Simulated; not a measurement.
# KCd4P3, a composed functional: a self-consistent calculation at fixed positions

Program: an electronic-structure code (development build), plane waves with its own PAW datasets. The cell matches entry 4326069 of the Crystallography Open Database, at 1.002 times its volume per atom.

## Input

Lengths are in Å, energies in eV and positions fractional. Keys for the starting density, mixing and convergence are left out.

```yaml
crystal:
  lattice:
    - [4.356567, 0.0, 0.0]
    - [-2.178284, 3.772903, 0.0]
    - [-2.178284, 1.257634, 11.80225]
  atoms:
    - { symbol: K, position: [0.5, 0.5, 0.5] }
    - { symbol: Cd, position: [0.09027, 0.90973, 0.27081] }
    - { symbol: Cd, position: [0.90973, 0.09027, 0.72919] }
    - { symbol: Cd, position: [0.30177, 0.69823, 0.90531] }
    - { symbol: Cd, position: [0.69823, 0.30177, 0.09469] }
    - { symbol: P, position: [0.22904, 0.77096, 0.68712] }
    - { symbol: P, position: [0.77096, 0.22904, 0.31288] }
    - { symbol: P, position: [0.0, 0.0, 0.0] }
kpoints:
  mp_grid: { grid: [3, 3, 1], shift: [0, 0, 0] }
magnetization:
  spin_polarized: false
scf:
  occupations: { method: fermi_dirac, width: 0.0682 }
hamiltonian:
  pseudopotentials: { kind: paw }
  xc: { exchange: pbe, correlation: pbe, exx: { coeff: 0.258 } }
basis:
  ecutwfc: 420
```

## Result

The hybrid ran on the mesh above. Its free energy and density were then corrected to a 5×5×2 mesh, by adding the change that a PBE run showed between the two meshes.

- Free energy: -36840.3103 eV per cell, -4605.0388 eV per atom (its zero depends on the PAW datasets)
- Valence electrons: 104
- k-points at the start of the run: 4
- Spin: not polarised

Electrons near each atom are the smooth valence density's integral over a sphere (radii in Å: K 1.40, Cd 1.40, P 1.39). The spheres may overlap, only waves up to 11 Å⁻¹ are summed, and the values aren't ionic charges.

| Atom | Electrons |
|---|---|
| K 1 | 7.85 |
| Cd 2 | 18.80 |
| Cd 3 | 18.80 |
| Cd 4 | 18.71 |
| Cd 5 | 18.71 |
| P 6 | 4.56 |
| P 7 | 4.56 |
| P 8 | 4.46 |

Long-wave Fourier components of the smooth valence density, as its integral over the cell times exp(-iG·r), in electrons:

| h k l | d, Å | Re | Im |
|---|---|---|---|
| 0 0 1 | 11.802 | 19.6 | 0.00 |
| 0 0 2 | 5.901 | -15.5 | 0.00 |
| 0 0 3 | 3.934 | 7.42 | 0.00 |
| 0 1 0 | 3.752 | 13.4 | 0.00 |
| 1 0 0 | 3.752 | 13.4 | 0.00 |
| 1 -1 -1 | 3.752 | 13.4 | 0.00 |
| 0 1 1 | 3.690 | -7.84 | 0.00 |
| 1 -1 0 | 3.690 | -7.84 | 0.00 |
| 1 0 -1 | 3.690 | -7.84 | 0.00 |
| 0 1 -1 | 3.471 | 1.25 | 0.00 |
| 1 -1 -2 | 3.471 | 1.25 | 0.00 |
| 1 0 1 | 3.471 | 1.25 | 0.00 |
| 1 -1 1 | 3.330 | -56.5 | 0.00 |
| 0 1 2 | 3.330 | -56.5 | 0.00 |

This state isn't known to be the ground state.
